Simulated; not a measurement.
# Ge3In2Cl2O5, PBE: a self-consistent calculation at fixed positions

Program: an electronic-structure code (development build), plane waves with its own PAW datasets. The cell is disordered. It was generated, and needn't be a real material.

## Input

Lengths are in Å, energies in eV and positions fractional. Keys for the starting density, mixing and convergence are left out.

```yaml
crystal:
  lattice:
    - [5.495369, -0.075494, -0.745758]
    - [-0.83982, 5.359314, 0.231622]
    - [0.7096, 0.004029, 6.222233]
  atoms:
    - { symbol: Ge, position: [0.888965, 0.228646, 0.580108] }
    - { symbol: Ge, position: [0.298872, 0.135304, 0.382428] }
    - { symbol: Ge, position: [0.477588, 0.380362, 0.739858] }
    - { symbol: In, position: [0.589414, 0.604474, 0.248537] }
    - { symbol: In, position: [0.091166, 0.052616, 0.968532] }
    - { symbol: Cl, position: [0.533468, 0.857352, 0.631196] }
    - { symbol: Cl, position: [0.897019, 0.549552, 0.919799] }
    - { symbol: O, position: [0.823559, 0.638907, 0.58423] }
    - { symbol: O, position: [0.684204, 0.074827, 0.259927] }
    - { symbol: O, position: [0.962339, 0.355916, 0.224309] }
    - { symbol: O, position: [0.295449, 0.646612, 0.953481] }
    - { symbol: O, position: [0.138151, 0.828982, 0.633967] }
kpoints:
  mp_grid: { grid: [4, 4, 3], shift: [0.5, 0.0, 0.0] }
magnetization:
  spin_polarized: false
scf:
  occupations: { method: fermi_dirac }
  lower_state_search: "off"
hamiltonian:
  pseudopotentials: { kind: paw }
  xc: pbe
basis:
  ecutwfc: 420
```

## Result

- Free energy: -29060.3172 eV per cell, -2421.6931 eV per atom (its zero depends on the PAW datasets)
- Energy extrapolated to zero smearing: -29060.1939 eV per cell
- Valence electrons: 112
- k-points at the start of the run: 24
- Spin: not polarised

Electrons near each atom are the smooth valence density's integral over a sphere (radii in Å: Ge 1.40, In 1.40, Cl 1.28, O 0.95). The spheres may overlap, only waves up to 11 Å⁻¹ are summed, and the values aren't ionic charges.

| Atom | Electrons |
|---|---|
| Ge 1 | 12.63 |
| Ge 2 | 12.70 |
| Ge 3 | 12.69 |
| In 4 | 11.23 |
| In 5 | 11.29 |
| Cl 6 | 6.27 |
| Cl 7 | 6.23 |
| O 8 | 5.46 |
| O 9 | 5.40 |
| O 10 | 5.39 |
| O 11 | 5.42 |
| O 12 | 5.39 |

Long-wave Fourier components of the smooth valence density, as its integral over the cell times exp(-iG·r), in electrons:

| h k l | d, Å | Re | Im |
|---|---|---|---|
| 0 0 1 | 6.260 | -11.4 | 5.80 |
| 1 0 0 | 5.462 | 0.06 | 0.62 |
| 0 1 0 | 5.347 | -2.14 | -13.7 |
| 1 -1 0 | 4.199 | 11.7 | -6.37 |
| 1 0 -1 | 4.151 | 2.52 | -11.2 |
| 0 1 1 | 4.111 | -8.77 | 3.86 |
| 1 0 1 | 4.081 | 7.86 | -4.01 |
| 0 1 -1 | 4.022 | -3.42 | 14.4 |
| 1 -1 -1 | 3.538 | -2.22 | 3.49 |
| 1 1 0 | 3.530 | 8.48 | -19.7 |
| 1 -1 1 | 3.439 | 10.1 | 1.86 |
| 0 0 2 | 3.130 | -5.76 | -4.16 |
| 1 1 1 | 3.079 | -2.77 | 17.5 |
| 1 1 -1 | 3.070 | 18.9 | -10.6 |

This state isn't known to be the ground state.
